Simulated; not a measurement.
# Y2Cd6, r2SCAN: a self-consistent calculation at fixed positions

Program: an electronic-structure code (development build), plane waves with its own PAW datasets. The cell is a known structure type with other elements put in, then strained and with its atoms displaced. It was generated, and needn't be a real material.

## Input

Lengths are in Å, energies in eV and positions fractional. Keys for the starting density, mixing and convergence are left out.

```yaml
crystal:
  lattice:
    - [3.246727, 5.636012, 0.073974]
    - [-3.184005, 5.5998, 0.149207]
    - [-0.056013, 0.095936, 4.861492]
  atoms:
    - { symbol: "Y", position: [0.327587, 0.356164, 0.256201] }
    - { symbol: "Y", position: [0.669292, 0.669585, 0.742353] }
    - { symbol: Cd, position: [0.843351, 0.815755, 0.216527] }
    - { symbol: Cd, position: [0.167952, 0.649316, 0.748164] }
    - { symbol: Cd, position: [0.311581, 0.839676, 0.238206] }
    - { symbol: Cd, position: [0.178928, 0.149165, 0.731902] }
    - { symbol: Cd, position: [0.81108, 0.355119, 0.256221] }
    - { symbol: Cd, position: [0.674767, 0.167665, 0.745468] }
kpoints:
  mp_grid: { grid: [3, 3, 4], shift: [0.0, 0.5, 0.0] }
magnetization:
  spin_polarized: false
scf:
  occupations: { method: fermi_dirac, width: 0.0213 }
  lower_state_search: "off"
hamiltonian:
  pseudopotentials: { kind: paw }
  xc: r2scan
basis:
  ecutwfc: 500
```

## Result

- Free energy: -57330.5824 eV per cell, -7166.3228 eV per atom (its zero depends on the PAW datasets)
- Energy extrapolated to zero smearing: -57330.5780 eV per cell
- Valence electrons: 142
- k-points at the start of the run: 19
- Spin: not polarised

Electrons near each atom are the smooth valence density's integral over a sphere (radii in Å: Y 1.40, Cd 1.40). The spheres may overlap, only waves up to 11 Å⁻¹ are summed, and the values aren't ionic charges.

| Atom | Electrons |
|---|---|
| Y 1 | 8.91 |
| Y 2 | 8.90 |
| Cd 3 | 18.88 |
| Cd 4 | 18.89 |
| Cd 5 | 18.84 |
| Cd 6 | 18.83 |
| Cd 7 | 18.86 |
| Cd 8 | 18.84 |

Long-wave Fourier components of the smooth valence density, as the integral over the cell of the density times exp(-iG·r), in electrons:

| h k l | d, Å | Re | Im |
|---|---|---|---|
| 1 1 0 | 5.614 | 10.2 | 1.10 |
| 1 0 0 | 5.608 | 9.78 | -0.93 |
| 0 1 0 | 5.551 | 4.96 | 2.58 |
| 0 0 1 | 4.858 | 0.83 | 0.32 |
| 1 1 1 | 3.748 | -15.5 | 1.53 |
| 0 1 1 | 3.730 | 18.4 | 9.55 |
| 1 0 -1 | 3.673 | -13.7 | 3.54 |
| 1 0 1 | 3.671 | 15.2 | 1.13 |
| 1 1 -1 | 3.603 | 14.2 | 5.00 |
| 0 1 -1 | 3.585 | -15.4 | 2.28 |
| 2 1 0 | 3.252 | -16.9 | 1.74 |
| 1 2 0 | 3.218 | -16.6 | -7.09 |
| 1 -1 0 | 3.215 | -16.8 | -8.08 |
| 2 2 0 | 2.807 | -41.9 | -2.17 |

This state isn't known to be the ground state.
